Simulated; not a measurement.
# Ga2Zr2O8, revPBE: a self-consistent calculation at fixed positions

Program: an electronic-structure code (development build), plane waves with its own PAW datasets. The cell is a known structure type with other elements put in, at an estimated volume. It was generated, and needn't be a real material.

## Input

Lengths are in Å, energies in eV and positions fractional. Keys for the starting density, mixing and convergence are left out.

```yaml
crystal:
  lattice:
    - [-3.319229, 3.319229, 3.003983]
    - [3.319229, -3.319229, 3.003983]
    - [3.319229, 3.319229, -3.003983]
  atoms:
    - { symbol: Ga, position: [0.375, 0.625, 0.75] }
    - { symbol: Ga, position: [0.625, 0.375, 0.25] }
    - { symbol: Zr, position: [0.875, 0.125, 0.75] }
    - { symbol: Zr, position: [0.125, 0.875, 0.25] }
    - { symbol: O, position: [0.2613, 0.1955, 0.0658] }
    - { symbol: O, position: [0.1955, 0.6297, 0.9342] }
    - { symbol: O, position: [0.6297, 0.1955, 0.4342] }
    - { symbol: O, position: [0.1955, 0.2613, 0.5658] }
    - { symbol: O, position: [0.7387, 0.8045, 0.9342] }
    - { symbol: O, position: [0.8045, 0.7387, 0.4342] }
    - { symbol: O, position: [0.3703, 0.8045, 0.5658] }
    - { symbol: O, position: [0.8045, 0.3703, 0.0658] }
kpoints:
  mp_grid: { grid: [4, 4, 4], shift: [0.0, 0.0, 0.0] }
magnetization:
  spin_polarized: false
scf:
  occupations: { method: cold, width: 0.1536 }
  lower_state_search: "off"
hamiltonian:
  pseudopotentials: { kind: paw }
  xc: revpbe
basis:
  ecutwfc: 420
```

## Result

- Free energy: -20501.4730 eV per cell, -1708.4561 eV per atom (its zero depends on the PAW datasets)
- Energy extrapolated to zero smearing: -20501.4927 eV per cell
- Valence electrons: 98
- k-points at the start of the run: 13
- Spin: not polarised

Electrons near each atom are the smooth valence density's integral over a sphere (radii in Å: Ga 1.40, Zr 1.40, O 0.95). The spheres may overlap, only waves up to 11 Å⁻¹ are summed, and the values aren't ionic charges.

| Atom | Electrons |
|---|---|
| Ga 1 | 16.17 |
| Ga 2 | 16.17 |
| Zr 3 | 10.19 |
| Zr 4 | 10.19 |
| O 5 | 5.86 |
| O 6 | 5.86 |
| O 7 | 5.86 |
| O 8 | 5.86 |
| O 9 | 5.86 |
| O 10 | 5.86 |
| O 11 | 5.86 |
| O 12 | 5.86 |

Long-wave Fourier components of the smooth valence density, as its integral over the cell times exp(-iG·r), in electrons:

| h k l | d, Å | Re | Im |
|---|---|---|---|
| 0 1 0 | 4.455 | -4.30 | 0.00 |
| 0 1 -1 | 4.455 | 4.30 | 0.00 |
| 1 0 0 | 4.455 | -4.30 | 0.00 |
| 1 0 -1 | 4.455 | -4.30 | 0.00 |
| 1 -1 1 | 3.319 | -37.9 | 0.00 |
| 1 -1 -1 | 3.319 | 37.9 | 0.00 |
| 0 1 1 | 2.662 | -14.9 | 0.00 |
| 0 1 -2 | 2.662 | 14.9 | 0.00 |
| 1 0 1 | 2.662 | 14.9 | 0.00 |
| 1 0 -2 | 2.662 | 14.9 | 0.00 |
| 1 -2 0 | 2.662 | 14.9 | 0.00 |
| 1 -2 1 | 2.662 | 14.9 | 0.00 |
| 2 -1 0 | 2.662 | 14.9 | 0.00 |
| 2 -1 -1 | 2.662 | -14.9 | 0.00 |

This state isn't known to be the ground state.
